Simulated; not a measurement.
# Zr2N2Br2, PBE: a self-consistent calculation at fixed positions

Program: an electronic-structure code (development build), plane waves with its own PAW datasets. The cell is strained, with displaced atoms. It was generated, and needn't be a real material.

## Input

Lengths are in Å, energies in eV and positions fractional. Keys for the starting density, mixing and convergence are left out.

```yaml
crystal:
  lattice:
    - [4.186258, 0.06704, -0.104171]
    - [0.058326, 3.719252, -0.045421]
    - [-0.220212, -0.110363, 8.606959]
  atoms:
    - { symbol: Zr, position: [0.028568, 0.476886, 0.072288] }
    - { symbol: Zr, position: [0.45968, 0.997069, 0.902235] }
    - { symbol: "N", position: [0.01489, 0.984808, 0.959894] }
    - { symbol: "N", position: [0.481256, 0.519835, 0.046713] }
    - { symbol: Br, position: [0.996521, 0.964635, 0.349641] }
    - { symbol: Br, position: [0.497245, 0.489858, 0.657715] }
kpoints:
  mp_grid: { grid: [4, 5, 2], shift: [0.0, 0.5, 0.5] }
magnetization:
  spin_polarized: false
scf:
  occupations: { method: fermi_dirac }
  lower_state_search: "off"
hamiltonian:
  pseudopotentials: { kind: paw }
  xc: pbe
basis:
  ecutwfc: 420
```

## Result

- Free energy: -14710.4747 eV per cell, -2451.7458 eV per atom (its zero depends on the PAW datasets)
- Energy extrapolated to zero smearing: -14710.4744 eV per cell
- Valence electrons: 48
- k-points at the start of the run: 20
- Spin: not polarised

Electrons near each atom are the smooth valence density's integral over a sphere (radii in Å: Zr 1.40, N 1.02, Br 1.40). The spheres may overlap, only waves up to 11 Å⁻¹ are summed, and the values aren't ionic charges.

| Atom | Electrons |
|---|---|
| Zr 1 | 10.50 |
| Zr 2 | 10.30 |
| N 3 | 5.11 |
| N 4 | 5.02 |
| Br 5 | 6.02 |
| Br 6 | 6.07 |

Long-wave Fourier components of the smooth valence density, as its integral over the cell times exp(-iG·r), in electrons:

| h k l | d, Å | Re | Im |
|---|---|---|---|
| 0 0 1 | 8.597 | 20.4 | 1.36 |
| 0 0 2 | 4.298 | 11.7 | 1.19 |
| 1 0 0 | 4.181 | 0.16 | -4.30 |
| 1 0 -1 | 3.836 | 0.00 | 8.23 |
| 0 1 0 | 3.717 | 0.00 | 0.61 |
| 1 0 1 | 3.688 | 1.12 | -14.9 |
| 0 1 -1 | 3.442 | -0.94 | -3.27 |
| 0 1 1 | 3.382 | -0.15 | 2.66 |
| 1 0 -2 | 3.075 | 1.76 | -0.88 |
| 1 0 2 | 2.925 | 2.45 | -3.01 |
| 0 0 3 | 2.866 | 9.62 | -0.72 |
| 0 1 -2 | 2.845 | 0.22 | -17.7 |
| 1 1 0 | 2.821 | 0.95 | -0.48 |
| 0 1 2 | 2.779 | -2.34 | 17.1 |

This state isn't known to be the ground state.
